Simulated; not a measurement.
# As2B4W4, r2SCAN with spin-orbit coupling: a self-consistent calculation at fixed positions

Program: an electronic-structure code (development build), plane waves with its own PAW datasets. The cell is a known structure type with other elements put in, at an estimated volume. It was generated, and needn't be a real material.

## Input

Lengths are in Å, energies in eV and positions fractional. Keys for the starting density, mixing and convergence are left out.

```yaml
crystal:
  lattice:
    - [6.101478, 0.0, 0.0]
    - [0.0, 6.101478, 0.0]
    - [0.0, 0.0, 3.332297]
  atoms:
    - { symbol: As, position: [0.0, 0.0, 0.0] }
    - { symbol: As, position: [0.5, 0.5, 0.0] }
    - { symbol: B, position: [0.39, 0.89, 0.0] }
    - { symbol: B, position: [0.11, 0.39, 0.0] }
    - { symbol: B, position: [0.61, 0.11, 0.0] }
    - { symbol: B, position: [0.89, 0.61, 0.0] }
    - { symbol: W, position: [0.18, 0.68, 0.5] }
    - { symbol: W, position: [0.32, 0.18, 0.5] }
    - { symbol: W, position: [0.82, 0.32, 0.5] }
    - { symbol: W, position: [0.68, 0.82, 0.5] }
kpoints:
  mp_grid: { grid: [3, 3, 5], shift: [0.0, 0.0, 0.0] }
magnetization:
  noncollinear: true
  spin_orbit: true
scf:
  occupations: { method: methfessel_paxton, width: 0.2097 }
hamiltonian:
  pseudopotentials: { kind: paw_fr }
  xc: r2scan
basis:
  ecutwfc: 500
```

## Result

- Free energy: -51837.8310 eV per cell, -5183.7831 eV per atom (its zero depends on the PAW datasets)
- Energy extrapolated to zero smearing: -51837.8313 eV per cell
- Valence electrons: 98
- k-points at the start of the run: 9
- Spin: spinor wavefunctions, with every site's spin moment under 0.01 μB

Electrons near each atom are the smooth valence density's integral over a sphere (radii in Å: As 1.40, B 1.15, W 1.40). The spheres may overlap, only waves up to 11 Å⁻¹ are summed, and the values aren't ionic charges.

| Atom | Electrons |
|---|---|
| As 1 | 14.39 |
| As 2 | 14.39 |
| B 3 | 2.92 |
| B 4 | 2.92 |
| B 5 | 2.92 |
| B 6 | 2.92 |
| W 7 | 12.45 |
| W 8 | 12.45 |
| W 9 | 12.45 |
| W 10 | 12.45 |

Long-wave Fourier components of the smooth valence density, as its integral over the cell times exp(-iG·r), in electrons:

| h k l | d, Å | Re | Im |
|---|---|---|---|
| 1 1 0 | 4.314 | 12.0 | 0.00 |
| 1 -1 0 | 4.314 | 12.0 | 0.00 |
| 0 0 1 | 3.332 | -5.16 | 0.00 |
| 0 2 0 | 3.051 | 2.26 | 0.00 |
| 2 0 0 | 3.051 | 2.26 | 0.00 |
| 1 2 0 | 2.729 | -15.3 | 0.00 |
| 1 -2 0 | 2.729 | 15.3 | 0.00 |
| 2 1 0 | 2.729 | 15.3 | 0.00 |
| 2 -1 0 | 2.729 | -15.3 | 0.00 |
| 1 1 1 | 2.637 | 20.2 | 0.00 |
| 1 1 -1 | 2.637 | 20.2 | 0.00 |
| 1 -1 1 | 2.637 | 20.2 | 0.00 |
| 1 -1 -1 | 2.637 | 20.2 | 0.00 |
| 0 2 1 | 2.250 | 28.8 | 0.00 |

This state isn't known to be the ground state.
